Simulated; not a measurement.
# EuIrAl4P2, a composed functional: a self-consistent calculation at fixed positions

Program: an electronic-structure code (development build), plane waves with its own PAW datasets. The cell is a known structure type with other elements put in, at an estimated volume. It was generated, and needn't be a real material.

## Input

Lengths are in Å, energies in eV and positions fractional. Keys for the starting density, mixing and convergence are left out.

```yaml
crystal:
  lattice:
    - [4.197628, 0.0, 0.0]
    - [0.0, 4.197628, 0.0]
    - [0.0, 0.0, 8.276154]
  atoms:
    - { symbol: Eu, position: [0.0, 0.0, 0.5] }
    - { symbol: Ir, position: [0.0, 0.0, 0.0] }
    - { symbol: Al, position: [0.0, 0.5, 0.167] }
    - { symbol: Al, position: [0.5, 0.0, 0.167] }
    - { symbol: Al, position: [0.0, 0.5, 0.833] }
    - { symbol: Al, position: [0.5, 0.0, 0.833] }
    - { symbol: P, position: [0.5, 0.5, 0.3578] }
    - { symbol: P, position: [0.5, 0.5, 0.6422] }
kpoints:
  mp_grid: { grid: [4, 4, 2], shift: [0.0, 0.0, 0.5] }
magnetization:
  spin_polarized: false
scf:
  occupations: { method: fermi_dirac }
  lower_state_search: standard
hamiltonian:
  pseudopotentials: { kind: paw }
  xc: { exchange: r2scan, correlation: pbesol }
basis:
  ecutwfc: 500
```

## Result

- Free energy: -24444.8034 eV per cell, -3055.6004 eV per atom (its zero depends on the PAW datasets)
- Energy extrapolated to zero smearing: -24444.7039 eV per cell
- Valence electrons: 56
- k-points at the start of the run: 16 (the crystal's symmetry wasn't imposed)
- Spin: not polarised

Electrons near each atom are the smooth valence density's integral over a sphere (radii in Å: Eu 1.40, Ir 1.40, Al 1.40, P 1.39). The spheres may overlap, only waves up to 11 Å⁻¹ are summed, and the values aren't ionic charges.

| Atom | Electrons |
|---|---|
| Eu 1 | 14.73 |
| Ir 2 | 16.40 |
| Al 3 | 2.25 |
| Al 4 | 2.25 |
| Al 5 | 2.25 |
| Al 6 | 2.25 |
| P 7 | 4.71 |
| P 8 | 4.71 |

Long-wave Fourier components of the smooth valence density, as its integral over the cell times exp(-iG·r), in electrons:

| h k l | d, Å | Re | Im |
|---|---|---|---|
| 0 0 1 | 8.276 | -0.18 | 0.00 |
| 0 1 0 | 4.198 | 19.2 | 0.00 |
| 1 0 0 | 4.198 | 19.2 | 0.00 |
| 0 0 2 | 4.138 | 21.3 | 0.00 |
| 0 1 1 | 3.744 | 4.00 | 0.00 |
| 0 1 -1 | 3.744 | 4.00 | 0.00 |
| 1 0 1 | 3.744 | 4.01 | 0.00 |
| 1 0 -1 | 3.744 | 4.00 | 0.00 |
| 1 1 0 | 2.968 | 21.1 | 0.00 |
| 1 -1 0 | 2.968 | 21.1 | 0.00 |
| 0 1 2 | 2.947 | 20.1 | 0.00 |
| 0 1 -2 | 2.947 | 20.1 | 0.00 |
| 1 0 2 | 2.947 | 20.1 | 0.00 |
| 1 0 -2 | 2.947 | 20.1 | 0.00 |

This state isn't known to be the ground state.
